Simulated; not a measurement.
# TmS2, a composed functional: a self-consistent calculation at fixed positions

Program: an electronic-structure code (development build), plane waves with its own PAW datasets. The cell is a crystal's, with a point defect. It was generated, and needn't be a real material.

## Input

Lengths are in Å, energies in eV and positions fractional. Keys for the starting density, mixing and convergence are left out.

```yaml
crystal:
  lattice:
    - [4.248532, -0.098073, -0.08676]
    - [-2.298564, 1.1012, 6.926918]
    - [-2.039332, -3.546873, 0.118764]
  atoms:
    - { symbol: Tm, position: [0.007817, 0.003488, 0.016145] }
    - { symbol: S, position: [0.51806, 0.790823, 0.243627] }
    - { symbol: S, position: [0.504062, 0.238417, 0.754433] }
kpoints:
  mp_grid: { grid: [5, 3, 5], shift: [0.0, 0.0, 0.0] }
magnetization:
  spin_polarized: false
scf:
  occupations: { method: tetrahedron }
  lower_state_search: standard
hamiltonian:
  pseudopotentials: { kind: paw }
  xc: { exchange: r2scan, correlation: pbesol }
basis:
  ecutwfc: 500
```

## Result

- Free energy: -14753.5610 eV per cell, -4917.8537 eV per atom (its zero depends on the PAW datasets)
- Valence electrons: 35
- k-points at the start of the run: 38
- Spin: not polarised

Electrons near each atom are the smooth valence density's integral over a sphere (radii in Å: Tm 1.40, S 1.32). The spheres may overlap, only waves up to 11 Å⁻¹ are summed, and the values aren't ionic charges.

| Atom | Electrons |
|---|---|
| Tm 1 | 20.62 |
| S 2 | 5.17 |
| S 3 | 5.10 |

Long-wave Fourier components of the smooth valence density, as its integral over the cell times exp(-iG·r), in electrons:

| h k l | d, Å | Re | Im |
|---|---|---|---|
| 0 1 0 | 6.899 | 22.5 | -0.61 |
| 1 -1 0 | 3.682 | 16.4 | -0.46 |
| 0 0 1 | 3.564 | 17.2 | -1.76 |
| 1 0 0 | 3.494 | 10.4 | -0.38 |
| 1 0 -1 | 3.492 | 16.2 | 0.91 |
| 0 2 0 | 3.450 | 10.9 | 0.38 |
| 1 -1 -1 | 3.444 | 10.3 | 1.15 |
| 0 1 -1 | 3.347 | 10.5 | 1.93 |
| 1 -2 0 | 3.049 | 20.9 | 0.50 |
| 0 1 1 | 3.012 | 20.8 | -2.38 |
| 1 1 -1 | 2.866 | 19.8 | -0.31 |
| 1 -2 -1 | 2.788 | 13.7 | 1.33 |
| 1 1 0 | 2.751 | 13.8 | -0.90 |
| 0 2 -1 | 2.656 | 13.0 | 1.15 |

This state isn't known to be the ground state.
